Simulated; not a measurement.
# MnC6MoRb2, PBE with spin-orbit coupling: a self-consistent calculation at fixed positions

Program: an electronic-structure code (development build), plane waves with its own PAW datasets. The cell is a known structure type with other elements put in, at an estimated volume. It was generated, and needn't be a real material.

## Input

Lengths are in Å, energies in eV and positions fractional. Keys for the starting density, mixing and convergence are left out.

```yaml
crystal:
  lattice:
    - [0.0, 4.096838, 4.096838]
    - [4.096838, 0.0, 4.096838]
    - [4.096838, 4.096838, 0.0]
  atoms:
    - { symbol: Mn, position: [0.0, 0.0, 0.0] }
    - { symbol: C, position: [0.7357, 0.2643, 0.2643] }
    - { symbol: C, position: [0.2643, 0.7357, 0.2643] }
    - { symbol: C, position: [0.2643, 0.7357, 0.7357] }
    - { symbol: C, position: [0.7357, 0.2643, 0.7357] }
    - { symbol: C, position: [0.2643, 0.2643, 0.7357] }
    - { symbol: C, position: [0.7357, 0.7357, 0.2643] }
    - { symbol: Mo, position: [0.5, 0.5, 0.5] }
    - { symbol: Rb, position: [0.25, 0.25, 0.25] }
    - { symbol: Rb, position: [0.75, 0.75, 0.75] }
kpoints:
  mp_grid: { grid: [4, 4, 4], shift: [0.0, 0.0, 0.0] }
magnetization:
  noncollinear: true
  spin_orbit: true
scf:
  occupations: { method: fermi_dirac }
hamiltonian:
  pseudopotentials: { kind: paw_fr }
  xc: pbe
basis:
  ecutwfc: 420
```

## Result

- Free energy: -16877.9234 eV per cell, -1687.7923 eV per atom (its zero depends on the PAW datasets)
- Energy extrapolated to zero smearing: -16877.8007 eV per cell
- Valence electrons: 71
- k-points at the start of the run: 8
- Spin: spinor wavefunctions, with every site's spin moment under 0.01 μB

Electrons near each atom are the smooth valence density's integral over a sphere (radii in Å: Mn 1.40, C 1.06, Mo 1.40, Rb 1.40). The spheres may overlap, only waves up to 11 Å⁻¹ are summed, and the values aren't ionic charges.

| Atom | Electrons |
|---|---|
| Mn 1 | 14.78 |
| C 2 | 3.51 |
| C 3 | 3.51 |
| C 4 | 3.51 |
| C 5 | 3.51 |
| C 6 | 3.51 |
| C 7 | 3.51 |
| Mo 8 | 14.31 |
| Rb 9 | 7.61 |
| Rb 10 | 7.61 |

Long-wave Fourier components of the smooth valence density, as its integral over the cell times exp(-iG·r), in electrons:

| h k l | d, Å | Re | Im |
|---|---|---|---|
| 0 0 1 | 4.731 | 0.26 | 0.00 |
| 0 1 0 | 4.731 | 0.26 | 0.00 |
| 1 0 0 | 4.731 | 0.26 | 0.00 |
| 1 1 1 | 4.731 | 0.26 | 0.00 |
| 0 1 1 | 4.097 | 16.5 | 0.00 |
| 1 0 1 | 4.097 | 16.5 | 0.00 |
| 1 1 0 | 4.097 | 16.5 | 0.00 |
| 0 1 -1 | 2.897 | 21.4 | 0.00 |
| 1 0 -1 | 2.897 | 21.4 | 0.00 |
| 1 1 2 | 2.897 | 21.4 | 0.00 |
| 1 2 1 | 2.897 | 21.4 | 0.00 |
| 1 -1 0 | 2.897 | 21.4 | 0.00 |
| 2 1 1 | 2.897 | 21.4 | 0.00 |
| 0 1 2 | 2.470 | 3.15 | 0.00 |

This state isn't known to be the ground state.
